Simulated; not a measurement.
# Ba2Hg, PBE0: a self-consistent calculation at fixed positions

Program: an electronic-structure code (development build), plane waves with its own PAW datasets. The cell is strained, with displaced atoms. It was generated, and needn't be a real material.

## Input

Lengths are in Å, energies in eV and positions fractional. Keys for the starting density, mixing and convergence are left out.

```yaml
crystal:
  lattice:
    - [-0.041177, 4.307452, 0.021168]
    - [4.23887, -0.041177, -0.036476]
    - [2.164808, 2.094859, -7.345759]
  atoms:
    - { symbol: Ba, position: [0.280452, 0.385292, 0.291182] }
    - { symbol: Ba, position: [0.666373, 0.72095, 0.687014] }
    - { symbol: Hg, position: [0.970862, 0.124662, 0.99691] }
kpoints:
  mp_grid: { grid: [3, 3, 1], shift: [0, 0, 0] }
magnetization:
  spin_polarized: false
scf:
  occupations: { method: fermi_dirac, width: 0.0832 }
hamiltonian:
  pseudopotentials: { kind: paw }
  xc: pbe0
basis:
  ecutwfc: 420
```

## Result

The hybrid ran on the mesh above. Its free energy and density were then corrected to a 4×5×3 mesh, by adding the change that a PBE run showed between the two meshes.

- Free energy: -25721.0017 eV per cell, -8573.6672 eV per atom (its zero depends on the PAW datasets)
- Valence electrons: 40
- k-points at the start of the run: 5
- Spin: not polarised

Electrons near each atom are the smooth valence density's integral over a sphere (radii in Å: Ba 1.40, Hg 1.40). The spheres may overlap, only waves up to 11 Å⁻¹ are summed, and the values aren't ionic charges.

| Atom | Electrons |
|---|---|
| Ba 1 | 7.34 |
| Ba 2 | 7.33 |
| Hg 3 | 18.54 |

Long-wave Fourier components of the smooth valence density, as its integral over the cell times exp(-iG·r), in electrons:

| h k l | d, Å | Re | Im |
|---|---|---|---|
| 0 0 1 | 7.337 | 13.2 | -0.01 |
| 1 0 0 | 4.144 | 11.5 | 2.21 |
| 1 0 1 | 4.121 | 7.29 | 1.21 |
| 0 1 1 | 4.090 | 4.46 | -8.87 |
| 0 1 0 | 4.053 | 5.99 | -9.15 |
| 0 0 2 | 3.668 | 7.09 | -0.43 |
| 1 0 -1 | 3.248 | 20.8 | 2.92 |
| 0 1 2 | 3.231 | 16.6 | -10.4 |
| 1 0 2 | 3.217 | 19.0 | 4.81 |
| 0 1 -1 | 3.176 | 15.8 | -12.3 |
| 1 -1 0 | 3.050 | 13.2 | 13.7 |
| 1 1 1 | 2.992 | 16.8 | -7.50 |
| 1 -1 -1 | 2.836 | 4.25 | 8.39 |
| 1 -1 1 | 2.797 | 5.57 | 9.16 |

This state isn't known to be the ground state.
